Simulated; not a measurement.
# S2SiF6, HSE06: a self-consistent calculation at fixed positions

Program: an electronic-structure code (development build), plane waves with its own PAW datasets. The cell is a known structure type with other elements put in, at an estimated volume. It was generated, and needn't be a real material.

## Input

Lengths are in Å, energies in eV and positions fractional. Keys for the starting density, mixing and convergence are left out.

```yaml
crystal:
  lattice:
    - [2.557024, 4.428893, 0.0]
    - [-2.557024, 4.428893, 0.0]
    - [0.0, 0.0, 4.231374]
  atoms:
    - { symbol: S, position: [0.3333, 0.3334, 0.7] }
    - { symbol: S, position: [0.6667, 0.6666, 0.3] }
    - { symbol: Si, position: [0.0, 0.0, 0.0] }
    - { symbol: F, position: [0.148, 0.704, 0.22] }
    - { symbol: F, position: [0.148, 0.148, 0.22] }
    - { symbol: F, position: [0.704, 0.148, 0.22] }
    - { symbol: F, position: [0.852, 0.296, 0.78] }
    - { symbol: F, position: [0.296, 0.852, 0.78] }
    - { symbol: F, position: [0.852, 0.852, 0.78] }
kpoints:
  mp_grid: { grid: [2, 2, 3], shift: [0, 0, 0] }
magnetization:
  spin_polarized: false
scf:
  occupations: { method: methfessel_paxton, width: 0.0126 }
hamiltonian:
  pseudopotentials: { kind: paw }
  xc: hse06
basis:
  ecutwfc: 420
```

## Result

The hybrid ran on the mesh above. Its free energy and density were then corrected to a 4×4×4 mesh, by adding the change that a PBE run showed between the two meshes.

- Free energy: -7281.0279 eV per cell, -809.0031 eV per atom (its zero depends on the PAW datasets)
- Valence electrons: 58
- k-points at the start of the run: 6
- Spin: not polarised

Electrons near each atom are the smooth valence density's integral over a sphere (radii in Å: S 1.32, Si 1.40, F 0.96). The spheres may overlap, only waves up to 11 Å⁻¹ are summed, and the values aren't ionic charges.

| Atom | Electrons |
|---|---|
| S 1 | 4.55 |
| S 2 | 4.55 |
| Si 3 | 10.60 |
| F 4 | 6.86 |
| F 5 | 6.86 |
| F 6 | 6.86 |
| F 7 | 6.86 |
| F 8 | 6.86 |
| F 9 | 6.86 |

Long-wave Fourier components of the smooth valence density, as its integral over the cell times exp(-iG·r), in electrons:

| h k l | d, Å | Re | Im |
|---|---|---|---|
| 0 1 0 | 4.429 | 9.51 | 0.00 |
| 1 0 0 | 4.429 | 9.52 | 0.00 |
| 1 1 0 | 4.429 | 9.52 | 0.00 |
| 0 0 1 | 4.231 | 6.61 | 0.00 |
| 0 1 1 | 3.059 | 0.45 | 0.00 |
| 0 1 -1 | 3.059 | 6.57 | 0.00 |
| 1 0 1 | 3.059 | 0.50 | 0.00 |
| 1 0 -1 | 3.059 | 6.62 | 0.00 |
| 1 1 1 | 3.059 | 6.62 | 0.00 |
| 1 1 -1 | 3.059 | 0.50 | 0.00 |
| 1 2 0 | 2.557 | -4.48 | 0.00 |
| 1 -1 0 | 2.557 | -4.48 | 0.00 |
| 2 1 0 | 2.557 | -4.51 | 0.00 |
| 0 2 0 | 2.214 | -13.5 | 0.00 |

This state isn't known to be the ground state.
